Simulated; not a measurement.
# Fe2Ni4Se8, r2SCAN: a self-consistent calculation at fixed positions

Program: an electronic-structure code (development build), plane waves with its own PAW datasets. The cell is a known structure type with other elements put in, then strained and with its atoms displaced. It was generated, and needn't be a real material.

## Input

Lengths are in Å, energies in eV and positions fractional. Keys for the starting density, mixing and convergence are left out.

```yaml
crystal:
  lattice:
    - [0.012862, 5.156698, 5.145026]
    - [4.964734, 0.094864, 5.063024]
    - [4.937679, 5.047641, 0.121919]
  atoms:
    - { symbol: Fe, position: [0.12918, 0.122491, 0.118495] }
    - { symbol: Fe, position: [0.869622, 0.878463, 0.862396] }
    - { symbol: Ni, position: [0.495989, 0.50344, 0.50915] }
    - { symbol: Ni, position: [0.007492, 0.48533, 0.514534] }
    - { symbol: Ni, position: [0.506698, 0.490495, 0.005508] }
    - { symbol: Ni, position: [0.4977, 0.003539, 0.496033] }
    - { symbol: Se, position: [0.26732, 0.242443, 0.254546] }
    - { symbol: Se, position: [0.294765, 0.721594, 0.748206] }
    - { symbol: Se, position: [0.259357, 0.252167, 0.722631] }
    - { symbol: Se, position: [0.734616, 0.287077, 0.741339] }
    - { symbol: Se, position: [0.731694, 0.240613, 0.24964] }
    - { symbol: Se, position: [0.748374, 0.745705, 0.740625] }
    - { symbol: Se, position: [0.25976, 0.732015, 0.235484] }
    - { symbol: Se, position: [0.735049, 0.741938, 0.273918] }
kpoints:
  mp_grid: { grid: [3, 3, 3], shift: [0.5, 0.0, 0.0] }
magnetization:
  spin_polarized: false
scf:
  occupations: { method: fermi_dirac }
  lower_state_search: "off"
hamiltonian:
  pseudopotentials: { kind: paw }
  xc: r2scan
basis:
  ecutwfc: 500
```

## Result

- Free energy: -76180.3748 eV per cell, -5441.4553 eV per atom (its zero depends on the PAW datasets)
- Energy extrapolated to zero smearing: -76180.2197 eV per cell
- Valence electrons: 232
- k-points at the start of the run: 14
- Spin: not polarised

Electrons near each atom are the smooth valence density's integral over a sphere (radii in Å: Fe 1.40, Ni 1.38, Se 1.40). The spheres may overlap, only waves up to 11 Å⁻¹ are summed, and the values aren't ionic charges.

| Atom | Electrons |
|---|---|
| Fe 1 | 15.98 |
| Fe 2 | 15.81 |
| Ni 3 | 17.83 |
| Ni 4 | 17.79 |
| Ni 5 | 17.99 |
| Ni 6 | 17.91 |
| Se 7 | 15.14 |
| Se 8 | 15.17 |
| Se 9 | 15.24 |
| Se 10 | 15.20 |
| Se 11 | 15.14 |
| Se 12 | 15.19 |
| Se 13 | 15.17 |
| Se 14 | 15.12 |

Long-wave Fourier components of the smooth valence density, as its integral over the cell times exp(-iG·r), in electrons:

| h k l | d, Å | Re | Im |
|---|---|---|---|
| 1 1 1 | 5.875 | 23.2 | -0.83 |
| 1 0 0 | 5.855 | -24.9 | -0.19 |
| 0 1 0 | 5.732 | -19.2 | -2.48 |
| 0 0 1 | 5.691 | -18.3 | 2.61 |
| 1 0 1 | 5.052 | -1.57 | 0.67 |
| 1 1 0 | 5.040 | -0.53 | -1.11 |
| 0 1 1 | 4.945 | -0.44 | -5.39 |
| 2 1 1 | 3.642 | -26.6 | -7.82 |
| 1 2 1 | 3.544 | -25.4 | -9.05 |
| 1 -1 0 | 3.539 | 26.7 | 1.61 |
| 1 1 2 | 3.528 | -24.7 | -5.82 |
| 1 0 -1 | 3.515 | 25.7 | -1.76 |
| 0 1 -1 | 3.498 | 25.1 | 7.04 |
| 2 2 1 | 3.074 | -34.6 | 0.14 |

This state isn't known to be the ground state.
